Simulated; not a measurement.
# Ba2Ga7Pd, r2SCAN: a self-consistent calculation at fixed positions

Program: an electronic-structure code (development build), plane waves with its own PAW datasets. The cell is a crystal's, with a point defect. It was generated, and needn't be a real material.

## Input

Lengths are in Å, energies in eV and positions fractional. Keys for the starting density, mixing and convergence are left out.

```yaml
crystal:
  lattice:
    - [-2.184497, 2.106775, 5.357066]
    - [4.359154, -0.027837, 0.007433]
    - [2.128822, 6.440766, -5.429806]
  atoms:
    - { symbol: Ba, position: [0.02649, 0.017876, 0.003402] }
    - { symbol: Ba, position: [0.490375, 0.956672, 0.493594] }
    - { symbol: Ga, position: [0.066756, 0.39334, 0.314724] }
    - { symbol: Ga, position: [0.590734, 0.3887, 0.819903] }
    - { symbol: Ga, position: [0.443168, 0.607808, 0.20593] }
    - { symbol: Pd, position: [0.946398, 0.631693, 0.699815] }
    - { symbol: Ga, position: [0.102578, 0.235446, 0.625566] }
    - { symbol: Ga, position: [0.633664, 0.275624, 0.123919] }
    - { symbol: Ga, position: [0.388982, 0.763296, 0.889099] }
    - { symbol: Ga, position: [0.898722, 0.814254, 0.383305] }
kpoints:
  mp_grid: { grid: [4, 5, 3], shift: [0.0, 0.0, 0.5] }
magnetization:
  spin_polarized: false
scf:
  occupations: { method: fermi_dirac }
  lower_state_search: "off"
hamiltonian:
  pseudopotentials: { kind: paw }
  xc: r2scan
basis:
  ecutwfc: 500
```

## Result

- Free energy: -45451.1655 eV per cell, -4545.1165 eV per atom (its zero depends on the PAW datasets)
- Energy extrapolated to zero smearing: -45451.1137 eV per cell
- Valence electrons: 129
- k-points at the start of the run: 31
- Spin: not polarised

Electrons near each atom are the smooth valence density's integral over a sphere (radii in Å: Ba 1.40, Ga 1.40, Pd 1.40). The spheres may overlap, only waves up to 11 Å⁻¹ are summed, and the values aren't ionic charges.

| Atom | Electrons |
|---|---|
| Ba 1 | 7.47 |
| Ba 2 | 7.48 |
| Ga 3 | 12.36 |
| Ga 4 | 12.25 |
| Ga 5 | 12.29 |
| Pd 6 | 17.52 |
| Ga 7 | 12.19 |
| Ga 8 | 12.21 |
| Ga 9 | 12.15 |
| Ga 10 | 12.23 |

Long-wave Fourier components of the smooth valence density, as its integral over the cell times exp(-iG·r), in electrons:

| h k l | d, Å | Re | Im |
|---|---|---|---|
| 0 0 1 | 7.988 | -1.14 | 3.37 |
| 1 0 0 | 5.449 | 6.75 | 2.23 |
| 1 0 -1 | 5.378 | -28.8 | -4.99 |
| 0 1 0 | 4.044 | -19.4 | 3.86 |
| 1 -1 -1 | 4.035 | -24.2 | -0.23 |
| 0 0 2 | 3.994 | -20.6 | 1.85 |
| 1 0 1 | 3.949 | -25.7 | 6.69 |
| 1 0 -2 | 3.869 | -5.39 | 1.08 |
| 1 -1 0 | 3.834 | 0.26 | -2.02 |
| 0 1 1 | 3.799 | -6.81 | -4.19 |
| 0 1 -1 | 3.444 | -0.28 | -1.18 |
| 1 -1 -2 | 3.408 | 4.75 | 3.58 |
| 1 -1 1 | 3.071 | 9.46 | -7.39 |
| 0 1 2 | 3.032 | 10.3 | 1.68 |

This state isn't known to be the ground state.
